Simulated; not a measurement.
# P4S, r2SCAN: a self-consistent calculation at fixed positions

Program: an electronic-structure code (development build), plane waves with its own PAW datasets. The cell is a crystal's, with a point defect. It was generated, and needn't be a real material.

## Input

Lengths are in Å, energies in eV and positions fractional. Keys for the starting density, mixing and convergence are left out.

```yaml
crystal:
  lattice:
    - [-5.37017, 2.598751, 2.631764]
    - [2.684399, 0.013936, 2.616457]
    - [2.706259, 2.649022, -0.007923]
  atoms:
    - { symbol: P, position: [0.189935, 0.577869, 0.56692] }
    - { symbol: P, position: [0.687648, 0.079862, 0.02701] }
    - { symbol: P, position: [0.312667, 0.923019, 0.945914] }
    - { symbol: P, position: [0.805769, 0.441934, 0.43542] }
    - { symbol: S, position: [0.56107, 0.824822, 0.64114] }
kpoints:
  mp_grid: { grid: [3, 6, 6], shift: [0.5, 0.0, 0.5] }
magnetization:
  spin_polarized: false
scf:
  occupations: { method: methfessel_paxton, width: 0.0221 }
  lower_state_search: "off"
hamiltonian:
  pseudopotentials: { kind: paw }
  xc: r2scan
basis:
  ecutwfc: 500
```

## Result

- Free energy: -3937.0237 eV per cell, -787.4047 eV per atom (its zero depends on the PAW datasets)
- Energy extrapolated to zero smearing: -3937.0238 eV per cell
- Valence electrons: 26
- k-points at the start of the run: 54
- Spin: not polarised

Electrons near each atom are the smooth valence density's integral over a sphere (radii in Å: P 1.39, S 1.32). The spheres may overlap, only waves up to 11 Å⁻¹ are summed, and the values aren't ionic charges.

| Atom | Electrons |
|---|---|
| P 1 | 4.94 |
| P 2 | 5.62 |
| P 3 | 4.99 |
| P 4 | 5.07 |
| S 5 | 6.09 |

Long-wave Fourier components of the smooth valence density, as its integral over the cell times exp(-iG·r), in electrons:

| h k l | d, Å | Re | Im |
|---|---|---|---|
| 1 0 0 | 6.096 | -4.70 | 1.90 |
| 1 -1 -1 | 3.237 | 2.50 | -1.01 |
| 0 0 1 | 3.193 | -1.59 | 2.58 |
| 0 1 0 | 3.165 | 1.21 | 2.67 |
| 1 0 -1 | 3.076 | -2.40 | 1.45 |
| 0 1 1 | 3.064 | 2.45 | -0.53 |
| 2 0 0 | 3.048 | -3.29 | -1.90 |
| 1 -1 0 | 3.043 | -5.57 | 2.43 |
| 2 -1 -1 | 2.690 | -1.31 | 1.80 |
| 1 0 1 | 2.633 | 0.35 | -2.01 |
| 1 1 0 | 2.622 | -1.09 | -1.35 |
| 2 0 -1 | 2.446 | -1.85 | -0.10 |
| 2 -1 0 | 2.425 | -0.24 | -1.53 |
| 1 1 1 | 2.415 | 1.42 | -0.15 |

This state isn't known to be the ground state.
